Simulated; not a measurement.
# B2Cu, r2SCAN: a self-consistent calculation at fixed positions

Program: an electronic-structure code (development build), plane waves with its own PAW datasets. The cell is a known structure type with other elements put in, then strained and with its atoms displaced. It was generated, and needn't be a real material.

## Input

Lengths are in Å, energies in eV and positions fractional. Keys for the starting density, mixing and convergence are left out.

```yaml
crystal:
  lattice:
    - [2.941768, -0.01692, 0.012208]
    - [-1.485537, 2.537086, -0.018318]
    - [0.013685, -0.01581, 3.249901]
  atoms:
    - { symbol: B, position: [0.337155, 0.680232, 0.499456] }
    - { symbol: B, position: [0.652621, 0.327356, 0.483445] }
    - { symbol: Cu, position: [0.007774, 0.00208, 0.987685] }
kpoints:
  mp_grid: { grid: [7, 7, 6], shift: [0.0, 0.5, 0.5] }
magnetization:
  spin_polarized: false
scf:
  occupations: { method: gaussian, width: 0.0743 }
  lower_state_search: "off"
hamiltonian:
  pseudopotentials: { kind: paw }
  xc: r2scan
basis:
  ecutwfc: 500
```

## Result

- Free energy: -6943.1013 eV per cell, -2314.3671 eV per atom (its zero depends on the PAW datasets)
- Energy extrapolated to zero smearing: -6943.0986 eV per cell
- Valence electrons: 25
- k-points at the start of the run: 147
- Spin: not polarised

Electrons near each atom are the smooth valence density's integral over a sphere (radii in Å: B 1.15, Cu 1.40). The spheres may overlap, only waves up to 11 Å⁻¹ are summed, and the values aren't ionic charges.

| Atom | Electrons |
|---|---|
| B 1 | 3.49 |
| B 2 | 3.49 |
| Cu 3 | 18.93 |

Long-wave Fourier components of the smooth valence density, as its integral over the cell times exp(-iG·r), in electrons:

| h k l | d, Å | Re | Im |
|---|---|---|---|
| 0 0 1 | 3.250 | 11.7 | 0.99 |
| 1 -1 0 | 2.555 | 12.3 | -0.55 |
| 1 0 0 | 2.530 | 12.2 | -0.69 |
| 0 1 0 | 2.528 | 12.4 | -0.15 |
| 1 -1 1 | 2.021 | 12.0 | 0.53 |
| 0 1 -1 | 2.005 | 11.9 | -1.07 |
| 1 0 1 | 1.999 | 12.1 | 0.38 |
| 1 -1 -1 | 1.997 | 11.9 | -1.29 |
| 1 0 -1 | 1.994 | 11.9 | -1.45 |
| 0 1 1 | 1.986 | 11.7 | 0.74 |
| 0 0 2 | 1.625 | 9.87 | 1.51 |
| 2 -1 0 | 1.471 | 8.38 | -0.72 |
| 1 -2 0 | 1.470 | 8.29 | -0.20 |
| 1 1 0 | 1.455 | 8.21 | -0.52 |

This state isn't known to be the ground state.
